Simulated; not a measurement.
# Fe4Si2F8, r2SCAN: a self-consistent calculation at fixed positions

Program: an electronic-structure code (development build), plane waves with its own PAW datasets. The cell is a known structure type with other elements put in, at an estimated volume. It was generated, and needn't be a real material.

## Input

Lengths are in Å, energies in eV and positions fractional. Keys for the starting density, mixing and convergence are left out.

```yaml
crystal:
  lattice:
    - [0.0, 4.25873489, 4.25873489]
    - [4.25873489, 0.0, 4.25873489]
    - [4.25873489, 4.25873489, 0.0]
  atoms:
    - { symbol: Fe, position: [0.625, 0.625, 0.625] }
    - { symbol: Fe, position: [0.125, 0.625, 0.625] }
    - { symbol: Fe, position: [0.625, 0.625, 0.125] }
    - { symbol: Fe, position: [0.625, 0.125, 0.625] }
    - { symbol: Si, position: [0.0, 0.0, 0.0] }
    - { symbol: Si, position: [0.25, 0.25, 0.25] }
    - { symbol: F, position: [0.368, 0.368, 0.368] }
    - { symbol: F, position: [0.354, 0.882, 0.882] }
    - { symbol: F, position: [0.368, 0.368, 0.896] }
    - { symbol: F, position: [0.882, 0.354, 0.882] }
    - { symbol: F, position: [0.896, 0.368, 0.368] }
    - { symbol: F, position: [0.882, 0.882, 0.882] }
    - { symbol: F, position: [0.368, 0.896, 0.368] }
    - { symbol: F, position: [0.882, 0.882, 0.354] }
kpoints:
  mp_grid: { grid: [4, 4, 4], shift: [0.0, 0.0, 0.0] }
magnetization:
  spin_polarized: false
scf:
  occupations: { method: fermi_dirac, width: 0.0128 }
  lower_state_search: "off"
hamiltonian:
  pseudopotentials: { kind: paw }
  xc: r2scan
basis:
  ecutwfc: 500
```

## Result

- Free energy: -25680.0457 eV per cell, -1834.2890 eV per atom (its zero depends on the PAW datasets)
- Energy extrapolated to zero smearing: -25680.0367 eV per cell
- Valence electrons: 128
- k-points at the start of the run: 8
- Spin: not polarised

Electrons near each atom are the smooth valence density's integral over a sphere (radii in Å: Fe 1.40, Si 1.40, F 0.96). The spheres may overlap, only waves up to 11 Å⁻¹ are summed, and the values aren't ionic charges.

| Atom | Electrons |
|---|---|
| Fe 1 | 15.42 |
| Fe 2 | 15.42 |
| Fe 3 | 15.42 |
| Fe 4 | 15.42 |
| Si 5 | 5.41 |
| Si 6 | 5.41 |
| F 7 | 6.80 |
| F 8 | 6.80 |
| F 9 | 6.80 |
| F 10 | 6.80 |
| F 11 | 6.80 |
| F 12 | 6.80 |
| F 13 | 6.80 |
| F 14 | 6.80 |

Long-wave Fourier components of the smooth valence density, as its integral over the cell times exp(-iG·r), in electrons:

| h k l | d, Å | Re | Im |
|---|---|---|---|
| 0 0 1 | 4.918 | -15.0 | 15.0 |
| 0 1 0 | 4.918 | -15.0 | 15.0 |
| 1 0 0 | 4.918 | -15.0 | 15.0 |
| 1 1 1 | 4.918 | -15.0 | -15.0 |
| 0 1 -1 | 3.011 | 2.25 | 0.00 |
| 1 0 -1 | 3.011 | 2.25 | 0.00 |
| 1 1 2 | 3.011 | 2.25 | 0.00 |
| 1 2 1 | 3.011 | 2.25 | 0.00 |
| 1 -1 0 | 3.011 | 2.25 | 0.00 |
| 2 1 1 | 3.011 | 2.25 | 0.00 |
| 0 1 2 | 2.568 | 15.9 | 15.9 |
| 0 2 1 | 2.568 | 15.9 | 15.9 |
| 1 0 2 | 2.568 | 15.9 | 15.9 |
| 1 1 -1 | 2.568 | 15.9 | -15.9 |

This state isn't known to be the ground state.
